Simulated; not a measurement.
# H6O4Li2, a composed functional: a self-consistent calculation at fixed positions

Program: an electronic-structure code (development build), plane waves with its own PAW datasets. The cell is disordered. It was generated, and needn't be a real material.

## Input

Lengths are in Å, energies in eV and positions fractional. Keys for the starting density, mixing and convergence are left out.

```yaml
crystal:
  lattice:
    - [5.503333, -0.203727, -0.070505]
    - [0.031697, 4.068064, 0.510127]
    - [-0.387829, 0.353874, 4.614091]
  atoms:
    - { symbol: H, position: [0.140292, 0.014135, 0.027958] }
    - { symbol: H, position: [0.312154, 0.456545, 0.316241] }
    - { symbol: H, position: [0.538962, 0.342694, 0.702921] }
    - { symbol: H, position: [0.432344, 0.664699, 0.65136] }
    - { symbol: O, position: [0.351989, 0.00264, 0.787051] }
    - { symbol: O, position: [0.607602, 0.583782, 0.373195] }
    - { symbol: Li, position: [0.045008, 0.739307, 0.475411] }
    - { symbol: Li, position: [0.850834, 0.372356, 0.025623] }
    - { symbol: H, position: [0.468801, 0.189992, 0.461796] }
    - { symbol: H, position: [0.282221, 0.123282, 0.263387] }
    - { symbol: O, position: [0.371871, 0.405106, 0.975259] }
    - { symbol: O, position: [0.757137, 0.114223, 0.592558] }
kpoints:
  mp_grid: { grid: [4, 5, 4], shift: [0.5, 0.5, 0.0] }
magnetization:
  spin_polarized: false
scf:
  occupations: { method: fermi_dirac, width: 0.0111 }
  lower_state_search: "off"
hamiltonian:
  pseudopotentials: { kind: paw }
  xc:
    exchange: { pbe: { weight: 1.0, kappa: 0.758, mu: 0.1779 } }
    correlation: pbe
basis:
  ecutwfc: 420
```

## Result

- Free energy: -2741.8278 eV per cell, -228.4857 eV per atom (its zero depends on the PAW datasets)
- Energy extrapolated to zero smearing: -2741.8267 eV per cell
- Valence electrons: 36
- k-points at the start of the run: 40
- Spin: not polarised

Electrons near each atom are the smooth valence density's integral over a sphere (radii in Å: H 0.66, O 0.95, Li 1.40). The spheres may overlap, only waves up to 11 Å⁻¹ are summed, and the values aren't ionic charges.

| Atom | Electrons |
|---|---|
| H 1 | 0.49 |
| H 2 | 0.47 |
| H 3 | 0.46 |
| H 4 | 0.45 |
| O 5 | 5.34 |
| O 6 | 5.33 |
| Li 7 | 2.45 |
| Li 8 | 2.34 |
| H 9 | 0.47 |
| H 10 | 0.53 |
| O 11 | 5.34 |
| O 12 | 5.35 |

Long-wave Fourier components of the smooth valence density, as its integral over the cell times exp(-iG·r), in electrons:

| h k l | d, Å | Re | Im |
|---|---|---|---|
| 1 0 0 | 5.480 | -9.76 | -0.62 |
| 0 0 1 | 4.531 | -2.67 | 3.93 |
| 0 1 0 | 4.018 | -0.88 | -4.51 |
| 1 0 -1 | 3.667 | -3.41 | -6.95 |
| 0 1 1 | 3.351 | 0.03 | 3.92 |
| 1 0 1 | 3.340 | 1.91 | -9.59 |
| 1 -1 0 | 3.258 | 2.33 | -2.75 |
| 1 1 0 | 3.223 | 4.12 | 0.05 |
| 1 -1 -1 | 2.966 | 1.59 | 5.42 |
| 1 1 1 | 2.763 | -4.93 | -1.67 |
| 0 1 -1 | 2.750 | -5.80 | -11.4 |
| 2 0 0 | 2.740 | -3.48 | 5.26 |
| 1 1 -1 | 2.509 | -1.24 | -0.02 |
| 2 0 -1 | 2.450 | 6.10 | 10.7 |

This state isn't known to be the ground state.
